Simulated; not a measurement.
# Hf, a composed functional: a self-consistent calculation at fixed positions

Program: an electronic-structure code (development build), plane waves with its own PAW datasets. The cell is a known structure type with other elements put in, then strained and with its atoms displaced. It was generated, and needn't be a real material.

## Input

Lengths are in Å, energies in eV and positions fractional. Keys for the starting density, mixing and convergence are left out.

```yaml
crystal:
  lattice:
    - [-1.859643, 1.834963, 1.942923]
    - [1.7774, -1.882423, 1.90814]
    - [1.875683, 1.898463, -1.990383]
  atoms:
    - { symbol: Hf, position: [0.985925, 0.014285, 0.989215] }
kpoints:
  mp_grid: { grid: [7, 7, 7], shift: [0.5, 0.5, 0.0] }
magnetization:
  spin_polarized: false
scf:
  occupations: { method: fermi_dirac, width: 0.0308 }
  lower_state_search: "off"
hamiltonian:
  pseudopotentials: { kind: paw }
  xc: { exchange: r2scan, correlation: pbe }
basis:
  ecutwfc: 500
```

## Result

- Free energy: -15730.4506 eV per cell, -15730.4506 eV per atom (its zero depends on the PAW datasets)
- Energy extrapolated to zero smearing: -15730.4472 eV per cell
- Valence electrons: 26
- k-points at the start of the run: 172
- Spin: not polarised

Electrons near each atom are the smooth valence density's integral over a sphere (radii in Å: Hf 1.40). The spheres may overlap, only waves up to 11 Å⁻¹ are summed, and the values aren't ionic charges.

| Atom | Electrons |
|---|---|
| Hf 1 | 23.70 |

Long-wave Fourier components of the smooth valence density, as its integral over the cell times exp(-iG·r), in electrons:

| h k l | d, Å | Re | Im |
|---|---|---|---|
| 0 1 -1 | 2.713 | 15.9 | -2.52 |
| 1 0 -1 | 2.708 | 16.0 | 0.33 |
| 1 0 0 | 2.646 | 15.7 | 1.39 |
| 0 0 1 | 2.620 | 15.6 | 1.06 |
| 1 -1 0 | 2.599 | 15.3 | 2.75 |
| 0 1 0 | 2.592 | 15.4 | -1.39 |
| 1 1 -1 | 1.924 | 11.7 | -0.81 |
| 1 -1 1 | 1.866 | 11.0 | 2.75 |
| 1 -1 -1 | 1.825 | 10.9 | 1.21 |
| 1 1 -2 | 1.588 | 8.71 | -1.20 |
| 2 0 -1 | 1.557 | 8.42 | 0.92 |
| 0 1 -2 | 1.554 | 8.22 | -1.88 |
| 1 0 -2 | 1.541 | 8.30 | -0.39 |
| 0 2 -1 | 1.536 | 8.01 | -2.02 |

This state isn't known to be the ground state.
